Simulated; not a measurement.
# VRu, a composed functional: a self-consistent calculation at fixed positions

Program: an electronic-structure code (development build), plane waves with its own PAW datasets. The cell is strained, with displaced atoms. It was generated, and needn't be a real material.

## Input

Lengths are in Å, energies in eV and positions fractional. Keys for the starting density, mixing and convergence are left out.

```yaml
crystal:
  lattice:
    - [2.980216, -0.03898, 0.062568]
    - [-0.03898, 2.988722, -0.006536]
    - [0.066436, -0.00694, 3.187593]
  atoms:
    - { symbol: V, position: [0.532606, 0.501508, 0.454835], spin: 2.0 }
    - { symbol: Ru, position: [0.00277, 0.948688, 0.988312], spin: 2.0 }
kpoints:
  mp_grid: { grid: [6, 6, 6], shift: [0, 0, 0] }
magnetization:
  spin_polarized: true
scf:
  occupations: { method: cold, width: 0.2362 }
hamiltonian:
  pseudopotentials: { kind: paw }
  xc:
    exchange: hjs_pbesol
    correlation: pbesol
    exx: { coeff: 0.184, omega: 0.296 }
basis:
  ecutwfc: 420
```

## Result

- Free energy: -8720.6799 eV per cell, -4360.3400 eV per atom (its zero depends on the PAW datasets)
- Energy extrapolated to zero smearing: -8720.6788 eV per cell
- Valence electrons: 29
- k-points at the start of the run: 112
- Spin: collinear
- Total spin moment of the cell: about 1.0 μB

Electrons near each atom are the smooth valence density's integral over a sphere (radii in Å: V 1.40, Ru 1.40). The spheres may overlap, only waves up to 11 Å⁻¹ are summed, and the values aren't ionic charges. The spin moments are the program's own, from other spheres that don't overlap.

| Atom | Electrons | Spin moment, μB |
|---|---|---|
| V 1 | 12.43 | 1.09 |
| Ru 2 | 15.32 | -0.25 |

Long-wave Fourier components of the smooth valence density, as its integral over the cell times exp(-iG·r), in electrons:

| h k l | d, Å | Re | Im |
|---|---|---|---|
| 0 0 1 | 3.186 | 1.84 | -1.71 |
| 0 1 0 | 2.988 | 0.83 | 3.16 |
| 1 0 0 | 2.978 | 1.50 | 1.54 |
| 1 0 1 | 2.222 | 13.0 | 0.87 |
| 0 1 -1 | 2.183 | 12.3 | -0.18 |
| 0 1 1 | 2.175 | 12.0 | 4.18 |
| 1 -1 0 | 2.137 | 11.9 | -3.29 |
| 1 0 -1 | 2.131 | 11.6 | -3.40 |
| 1 1 0 | 2.082 | 11.5 | 0.58 |
| 1 -1 1 | 1.802 | -0.38 | -1.68 |
| 1 1 1 | 1.765 | -0.60 | 1.33 |
| 1 -1 -1 | 1.749 | -0.15 | 0.41 |
| 1 1 -1 | 1.722 | 0.08 | 3.19 |
| 0 0 2 | 1.593 | 6.96 | 2.71 |

This state isn't known to be the ground state.
